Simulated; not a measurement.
# Zn5Ge3La2, r2SCAN: a self-consistent calculation at fixed positions

Program: an electronic-structure code (development build), plane waves with its own PAW datasets. The cell is a crystal's, with a point defect. It was generated, and needn't be a real material.

## Input

Lengths are in Å, energies in eV and positions fractional. Keys for the starting density, mixing and convergence are left out.

```yaml
crystal:
  lattice:
    - [7.83274, 0.069199, 0.010164]
    - [-3.856442, 6.652907, -0.074996]
    - [0.005471, -0.043457, 4.143045]
  atoms:
    - { symbol: Zn, position: [0.19295, 0.008038, 0.001151] }
    - { symbol: Zn, position: [0.813049, 0.815947, 0.006272] }
    - { symbol: Zn, position: [0.98791, 0.176194, 0.009978] }
    - { symbol: Ge, position: [0.381936, 0.001128, 0.488983] }
    - { symbol: Ge, position: [0.620396, 0.622379, 0.504537] }
    - { symbol: Ge, position: [0.994354, 0.373596, 0.493695] }
    - { symbol: La, position: [0.330569, 0.662334, 0.014292] }
    - { symbol: La, position: [0.659981, 0.336684, 0.995107] }
    - { symbol: Zn, position: [0.71479, 0.003586, 0.503053] }
    - { symbol: Zn, position: [0.288884, 0.283603, 0.489885] }
kpoints:
  mp_grid: { grid: [3, 3, 4], shift: [0.5, 0.0, 0.0] }
magnetization:
  spin_polarized: false
scf:
  occupations: { method: fermi_dirac }
  lower_state_search: "off"
hamiltonian:
  pseudopotentials: { kind: paw }
  xc: r2scan
basis:
  ecutwfc: 500
```

## Result

- Free energy: -42070.8579 eV per cell, -4207.0858 eV per atom (its zero depends on the PAW datasets)
- Energy extrapolated to zero smearing: -42070.7981 eV per cell
- Valence electrons: 124
- k-points at the start of the run: 19
- Spin: not polarised

Electrons near each atom are the smooth valence density's integral over a sphere (radii in Å: Zn 1.40, Ge 1.40, La 1.40). The spheres may overlap, only waves up to 11 Å⁻¹ are summed, and the values aren't ionic charges.

| Atom | Electrons |
|---|---|
| Zn 1 | 11.38 |
| Zn 2 | 11.39 |
| Zn 3 | 11.48 |
| Ge 4 | 13.14 |
| Ge 5 | 13.14 |
| Ge 6 | 13.09 |
| La 7 | 8.16 |
| La 8 | 8.19 |
| Zn 9 | 11.28 |
| Zn 10 | 11.25 |

Long-wave Fourier components of the smooth valence density, as its integral over the cell times exp(-iG·r), in electrons:

| h k l | d, Å | Re | Im |
|---|---|---|---|
| 1 0 0 | 6.811 | -0.81 | 1.08 |
| 1 -1 0 | 6.706 | 14.0 | 10.6 |
| 0 1 0 | 6.686 | 14.7 | -11.7 |
| 0 0 1 | 4.142 | -12.1 | -2.78 |
| 2 -1 0 | 3.916 | -15.6 | 24.4 |
| 1 1 0 | 3.904 | -12.9 | -23.1 |
| 1 -2 0 | 3.844 | -6.71 | -17.6 |
| 0 1 -1 | 3.555 | 9.76 | 9.70 |
| 1 0 -1 | 3.552 | 21.5 | 0.45 |
| 1 -1 1 | 3.545 | 10.2 | -8.55 |
| 1 0 1 | 3.526 | 18.2 | -0.72 |
| 1 -1 -1 | 3.504 | 8.97 | -8.64 |
| 0 1 1 | 3.489 | 8.28 | 8.26 |
| 2 0 0 | 3.405 | -13.0 | 2.67 |

This state isn't known to be the ground state.
